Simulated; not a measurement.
# Rh3Hf, RPBE: a self-consistent calculation at fixed positions

Program: an electronic-structure code (development build), plane waves with its own PAW datasets. The cell is a known structure type with other elements put in, at an estimated volume. It was generated, and needn't be a real material.

## Input

Lengths are in Å, energies in eV and positions fractional. Keys for the starting density, mixing and convergence are left out.

```yaml
crystal:
  lattice:
    - [3.964606, 0.0, 0.0]
    - [0.0, 3.964606, 0.0]
    - [0.0, 0.0, 3.964606]
  atoms:
    - { symbol: Rh, position: [0.0, 0.5, 0.5] }
    - { symbol: Rh, position: [0.5, 0.0, 0.5] }
    - { symbol: Rh, position: [0.5, 0.5, 0.0] }
    - { symbol: Hf, position: [0.0, 0.0, 0.0] }
kpoints:
  mp_grid: { grid: [5, 5, 5], shift: [0.5, 0.5, 0.5] }
magnetization:
  spin_polarized: false
scf:
  occupations: { method: gaussian, width: 0.0308 }
  lower_state_search: "off"
hamiltonian:
  pseudopotentials: { kind: paw }
  xc: rpbe
basis:
  ecutwfc: 420
```

## Result

- Free energy: -34967.7349 eV per cell, -8741.9337 eV per atom (its zero depends on the PAW datasets)
- Energy extrapolated to zero smearing: -34967.7336 eV per cell
- Valence electrons: 77
- k-points at the start of the run: 10
- Spin: not polarised

Electrons near each atom are the smooth valence density's integral over a sphere (radii in Å: Rh 1.40, Hf 1.40). The spheres may overlap, only waves up to 11 Å⁻¹ are summed, and the values aren't ionic charges.

| Atom | Electrons |
|---|---|
| Rh 1 | 16.36 |
| Rh 2 | 16.36 |
| Rh 3 | 16.36 |
| Hf 4 | 24.11 |

Long-wave Fourier components of the smooth valence density, as its integral over the cell times exp(-iG·r), in electrons:

| h k l | d, Å | Re | Im |
|---|---|---|---|
| 0 0 1 | 3.965 | 7.31 | 0.00 |
| 0 1 0 | 3.965 | 7.31 | 0.00 |
| 1 0 0 | 3.965 | 7.31 | 0.00 |
| 0 1 1 | 2.803 | 6.48 | 0.00 |
| 0 1 -1 | 2.803 | 6.48 | 0.00 |
| 1 0 1 | 2.803 | 6.48 | 0.00 |
| 1 0 -1 | 2.803 | 6.48 | 0.00 |
| 1 1 0 | 2.803 | 6.48 | 0.00 |
| 1 -1 0 | 2.803 | 6.48 | 0.00 |
| 1 1 1 | 2.289 | 38.1 | 0.00 |
| 1 1 -1 | 2.289 | 38.1 | 0.00 |
| 1 -1 1 | 2.289 | 38.1 | 0.00 |
| 1 -1 -1 | 2.289 | 38.1 | 0.00 |
| 0 0 2 | 1.982 | 31.7 | 0.00 |

This state isn't known to be the ground state.
